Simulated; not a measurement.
# YNb6Sn6, r2SCAN: a self-consistent calculation at fixed positions

Program: an electronic-structure code (development build), plane waves with its own PAW datasets. The cell is a slab in vacuum. It was generated, and needn't be a real material.

## Input

Lengths are in Å, energies in eV and positions fractional. Keys for the starting density, mixing and convergence are left out.

```yaml
crystal:
  lattice:
    - [6.093097, 0.0, 0.0]
    - [-0.888029, 9.805074, 0.0]
    - [0.0, 0.0, 21.62909489]
  atoms:
    - { symbol: "Y", position: [0.207301, 0.467192, 0.48419018] }
    - { symbol: Nb, position: [0.902236, 0.231307, 0.59043892] }
    - { symbol: Nb, position: [0.445461, 0.213655, 0.60701083] }
    - { symbol: Nb, position: [0.7179, 0.245395, 0.47506857] }
    - { symbol: Nb, position: [0.748952, 0.739429, 0.47906293] }
    - { symbol: Nb, position: [0.445298, 0.716529, 0.58982755] }
    - { symbol: Nb, position: [0.902248, 0.7381, 0.59662671] }
    - { symbol: Sn, position: [0.190717, 0.185676, 0.4763136] }
    - { symbol: Sn, position: [0.186608, 0.813074, 0.48185687] }
    - { symbol: Sn, position: [0.745874, 0.019114, 0.4171772] }
    - { symbol: Sn, position: [0.642993, 0.981983, 0.55484601] }
    - { symbol: Sn, position: [0.679302, 0.499938, 0.39298917] }
    - { symbol: Sn, position: [0.664769, 0.484423, 0.55544351] }
kpoints:
  mp_grid: { grid: [3, 2, 1], shift: [0.5, 0.5, 0.0] }
magnetization:
  spin_polarized: false
scf:
  occupations: { method: gaussian, width: 0.1012 }
  lower_state_search: "off"
hamiltonian:
  pseudopotentials: { kind: paw }
  xc: r2scan
efield:
  axis: 3
  dipole_correction: true
basis:
  ecutwfc: 500
```

## Result

- Free energy: -67459.9850 eV per cell, -5189.2296 eV per atom (its zero depends on the PAW datasets)
- Energy extrapolated to zero smearing: -67459.9392 eV per cell
- Valence electrons: 173
- k-points at the start of the run: 3
- Spin: not polarised

Electrons near each atom are the smooth valence density's integral over a sphere (radii in Å: Y 1.40, Nb 1.40, Sn 1.40). The spheres may overlap, only waves up to 11 Å⁻¹ are summed, and the values aren't ionic charges.

| Atom | Electrons |
|---|---|
| Y 1 | 8.76 |
| Nb 2 | 11.16 |
| Nb 3 | 11.08 |
| Nb 4 | 11.25 |
| Nb 5 | 11.21 |
| Nb 6 | 11.17 |
| Nb 7 | 11.20 |
| Sn 8 | 12.25 |
| Sn 9 | 12.21 |
| Sn 10 | 12.27 |
| Sn 11 | 12.33 |
| Sn 12 | 12.12 |
| Sn 13 | 12.36 |

Long-wave Fourier components of the smooth valence density, as its integral over the cell times exp(-iG·r), in electrons:

| h k l | d, Å | Re | Im |
|---|---|---|---|
| 0 0 1 | 21.629 | -154 | 14.5 |
| 0 0 2 | 10.815 | 107 | -22.2 |
| 0 1 0 | 9.805 | 0.55 | -3.33 |
| 0 1 1 | 8.930 | -2.63 | 4.39 |
| 0 1 -1 | 8.930 | -0.27 | 0.68 |
| 0 1 2 | 7.264 | 6.16 | -2.18 |
| 0 1 -2 | 7.264 | 0.62 | 0.86 |
| 0 0 3 | 7.210 | -49.8 | 20.1 |
| 1 0 0 | 6.068 | -12.6 | 38.8 |
| 1 0 1 | 5.843 | 12.2 | -36.7 |
| 1 0 -1 | 5.843 | 7.36 | -28.3 |
| 0 1 3 | 5.809 | -9.33 | -2.76 |
| 0 1 -3 | 5.809 | -0.01 | 0.46 |
| 0 0 4 | 5.407 | 3.03 | -9.47 |

This state isn't known to be the ground state.
